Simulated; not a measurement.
# As2Cd2Ca, r2SCAN: a self-consistent calculation at fixed positions

Program: an electronic-structure code (development build), plane waves with its own PAW datasets. The cell is strained, with displaced atoms. It was generated, and needn't be a real material.

## Input

Lengths are in Å, energies in eV and positions fractional. Keys for the starting density, mixing and convergence are left out.

```yaml
crystal:
  lattice:
    - [4.464083, 0.020272, 0.045129]
    - [-2.214486, 3.577609, -0.116608]
    - [0.073835, -0.177664, 7.06726]
  atoms:
    - { symbol: As, position: [0.324063, 0.649673, 0.232519] }
    - { symbol: As, position: [0.661333, 0.330361, 0.765536] }
    - { symbol: Cd, position: [0.353949, 0.677021, 0.632564] }
    - { symbol: Cd, position: [0.65993, 0.328354, 0.369045] }
    - { symbol: Ca, position: [0.99783, 0.001639, 0.996297] }
kpoints:
  mp_grid: { grid: [5, 5, 3], shift: [0.5, 0.0, 0.5] }
magnetization:
  spin_polarized: false
scf:
  occupations: { method: fermi_dirac, width: 0.0168 }
  lower_state_search: "off"
hamiltonian:
  pseudopotentials: { kind: paw }
  xc: r2scan
basis:
  ecutwfc: 500
```

## Result

- Free energy: -28090.5667 eV per cell, -5618.1133 eV per atom (its zero depends on the PAW datasets)
- Energy extrapolated to zero smearing: -28090.5667 eV per cell
- Valence electrons: 80
- k-points at the start of the run: 38
- Spin: not polarised

Electrons near each atom are the smooth valence density's integral over a sphere (radii in Å: As 1.40, Cd 1.40, Ca 1.40). The spheres may overlap, only waves up to 11 Å⁻¹ are summed, and the values aren't ionic charges.

| Atom | Electrons |
|---|---|
| As 1 | 14.26 |
| As 2 | 14.29 |
| Cd 3 | 18.84 |
| Cd 4 | 18.82 |
| Ca 5 | 8.47 |

Long-wave Fourier components of the smooth valence density, as its integral over the cell times exp(-iG·r), in electrons:

| h k l | d, Å | Re | Im |
|---|---|---|---|
| 0 0 1 | 7.059 | -13.3 | 0.34 |
| 1 0 0 | 3.806 | -22.3 | 0.33 |
| 1 -1 0 | 3.772 | -18.6 | 0.72 |
| 0 1 0 | 3.584 | -19.4 | -0.61 |
| 0 0 2 | 3.530 | -18.1 | 0.06 |
| 1 -1 1 | 3.390 | 14.5 | 0.41 |
| 1 0 -1 | 3.364 | 17.6 | 0.89 |
| 1 0 1 | 3.337 | 14.6 | -2.20 |
| 1 -1 -1 | 3.266 | 13.6 | -0.13 |
| 0 1 -1 | 3.264 | 14.2 | -1.61 |
| 0 1 1 | 3.131 | 12.4 | 1.40 |
| 1 -1 2 | 2.637 | 39.4 | -0.53 |
| 1 0 -2 | 2.600 | 37.9 | -0.47 |
| 0 1 -2 | 2.582 | -9.14 | 0.19 |

This state isn't known to be the ground state.
